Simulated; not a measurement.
# Rb2Br6Mn2, PBE: a self-consistent calculation at fixed positions

Program: an electronic-structure code (development build), plane waves with its own PAW datasets. The cell is strained, with displaced atoms. It was generated, and needn't be a real material.

## Input

Lengths are in Å, energies in eV and positions fractional. Keys for the starting density, mixing and convergence are left out.

```yaml
crystal:
  lattice:
    - [3.642485, 6.432477, 0.011106]
    - [-3.903508, 6.583179, -0.075107]
    - [0.075595, -0.0324, 6.80116]
  atoms:
    - { symbol: Rb, position: [0.352536, 0.311255, 0.73965] }
    - { symbol: Rb, position: [0.627876, 0.6814, 0.229776] }
    - { symbol: Br, position: [0.176475, 0.195654, 0.326808] }
    - { symbol: Br, position: [0.896058, 0.279669, 0.774619] }
    - { symbol: Br, position: [0.679477, 0.184353, 0.269119] }
    - { symbol: Br, position: [0.857905, 0.818547, 0.737305] }
    - { symbol: Br, position: [0.16189, 0.679824, 0.24135] }
    - { symbol: Br, position: [0.322752, 0.874455, 0.759365] }
    - { symbol: Mn, position: [0.022514, 0.986839, 0.054621] }
    - { symbol: Mn, position: [0.019151, 0.978243, 0.571705] }
kpoints:
  mp_grid: { grid: [3, 3, 3], shift: [0.5, 0.0, 0.5] }
magnetization:
  spin_polarized: false
scf:
  occupations: { method: fermi_dirac }
  lower_state_search: "off"
hamiltonian:
  pseudopotentials: { kind: paw }
  xc: pbe
basis:
  ecutwfc: 420
```

## Result

- Free energy: -31037.3552 eV per cell, -3103.7355 eV per atom (its zero depends on the PAW datasets)
- Energy extrapolated to zero smearing: -31037.1133 eV per cell
- Valence electrons: 90
- k-points at the start of the run: 14
- Spin: not polarised

Electrons near each atom are the smooth valence density's integral over a sphere (radii in Å: Rb 1.40, Br 1.40, Mn 1.40). The spheres may overlap, only waves up to 11 Å⁻¹ are summed, and the values aren't ionic charges.

| Atom | Electrons |
|---|---|
| Rb 1 | 7.44 |
| Rb 2 | 7.43 |
| Br 3 | 6.02 |
| Br 4 | 6.11 |
| Br 5 | 6.03 |
| Br 6 | 6.09 |
| Br 7 | 6.08 |
| Br 8 | 6.13 |
| Mn 9 | 14.00 |
| Mn 10 | 14.30 |

Long-wave Fourier components of the smooth valence density, as its integral over the cell times exp(-iG·r), in electrons:

| h k l | d, Å | Re | Im |
|---|---|---|---|
| 0 0 1 | 6.800 | -1.37 | 1.93 |
| 0 1 0 | 6.639 | 28.7 | 0.86 |
| 1 1 0 | 6.504 | 25.7 | -1.51 |
| 1 0 0 | 6.413 | 26.5 | -6.21 |
| 0 1 -1 | 4.809 | -4.45 | -2.17 |
| 1 1 -1 | 4.721 | 4.61 | -0.87 |
| 1 0 1 | 4.700 | 3.17 | 5.93 |
| 0 1 1 | 4.694 | 2.78 | 7.30 |
| 1 1 1 | 4.679 | 0.27 | -2.71 |
| 1 0 -1 | 4.632 | -3.60 | -2.40 |
| 1 2 0 | 3.825 | 25.5 | 1.33 |
| 1 -1 0 | 3.770 | 25.6 | -4.86 |
| 2 1 0 | 3.696 | 24.7 | -0.18 |
| 0 0 2 | 3.400 | -13.4 | -13.4 |

This state isn't known to be the ground state.
